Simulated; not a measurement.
# Os2HoSi2, PBE: a self-consistent calculation at fixed positions

Program: an electronic-structure code (development build), plane waves with its own PAW datasets. The cell is a known structure type with other elements put in, then strained and with its atoms displaced. It was generated, and needn't be a real material.

## Input

Lengths are in Å, energies in eV and positions fractional. Keys for the starting density, mixing and convergence are left out.

```yaml
crystal:
  lattice:
    - [0.123029, 3.867664, -0.043249]
    - [3.972717, 0.123029, -0.006047]
    - [2.055187, 2.047661, -4.893017]
  atoms:
    - { symbol: Os, position: [0.73968, 0.242595, 0.501332] }
    - { symbol: Os, position: [0.226797, 0.742606, 0.500359] }
    - { symbol: Ho, position: [0.985332, 0.01271, 0.993817] }
    - { symbol: Si, position: [0.376188, 0.367564, 0.223631] }
    - { symbol: Si, position: [0.610606, 0.589433, 0.772471] }
kpoints:
  mp_grid: { grid: [5, 5, 4], shift: [0.0, 0.0, 0.0] }
magnetization:
  spin_polarized: false
scf:
  occupations: { method: fermi_dirac }
  lower_state_search: "off"
hamiltonian:
  pseudopotentials: { kind: paw }
  xc: pbe
basis:
  ecutwfc: 420
```

## Result

- Free energy: -35359.7744 eV per cell, -7071.9549 eV per atom (its zero depends on the PAW datasets)
- Energy extrapolated to zero smearing: -35359.4308 eV per cell
- Valence electrons: 61
- k-points at the start of the run: 51
- Spin: not polarised

Electrons near each atom are the smooth valence density's integral over a sphere (radii in Å: Os 1.40, Ho 1.40, Si 1.40). The spheres may overlap, only waves up to 11 Å⁻¹ are summed, and the values aren't ionic charges.

| Atom | Electrons |
|---|---|
| Os 1 | 15.33 |
| Os 2 | 15.34 |
| Ho 3 | 19.15 |
| Si 4 | 4.44 |
| Si 5 | 4.53 |

Long-wave Fourier components of the smooth valence density, as its integral over the cell times exp(-iG·r), in electrons:

| h k l | d, Å | Re | Im |
|---|---|---|---|
| 0 0 1 | 4.867 | -7.45 | 0.83 |
| 0 1 1 | 3.676 | 12.8 | -1.04 |
| 0 1 0 | 3.671 | 12.7 | -1.61 |
| 1 0 1 | 3.616 | 11.5 | 1.77 |
| 1 0 0 | 3.563 | 13.5 | 1.40 |
| 1 1 1 | 2.858 | -2.07 | -1.48 |
| 1 -1 0 | 2.684 | -2.19 | 1.01 |
| 0 1 2 | 2.514 | 12.4 | 0.08 |
| 1 0 2 | 2.511 | 12.9 | 2.10 |
| 0 1 -1 | 2.509 | 12.3 | -1.32 |
| 1 1 2 | 2.484 | 26.2 | 3.12 |
| 1 0 -1 | 2.458 | 11.6 | 0.58 |
| 1 1 0 | 2.446 | 25.6 | 2.30 |
| 0 0 2 | 2.434 | 24.4 | 0.71 |

This state isn't known to be the ground state.
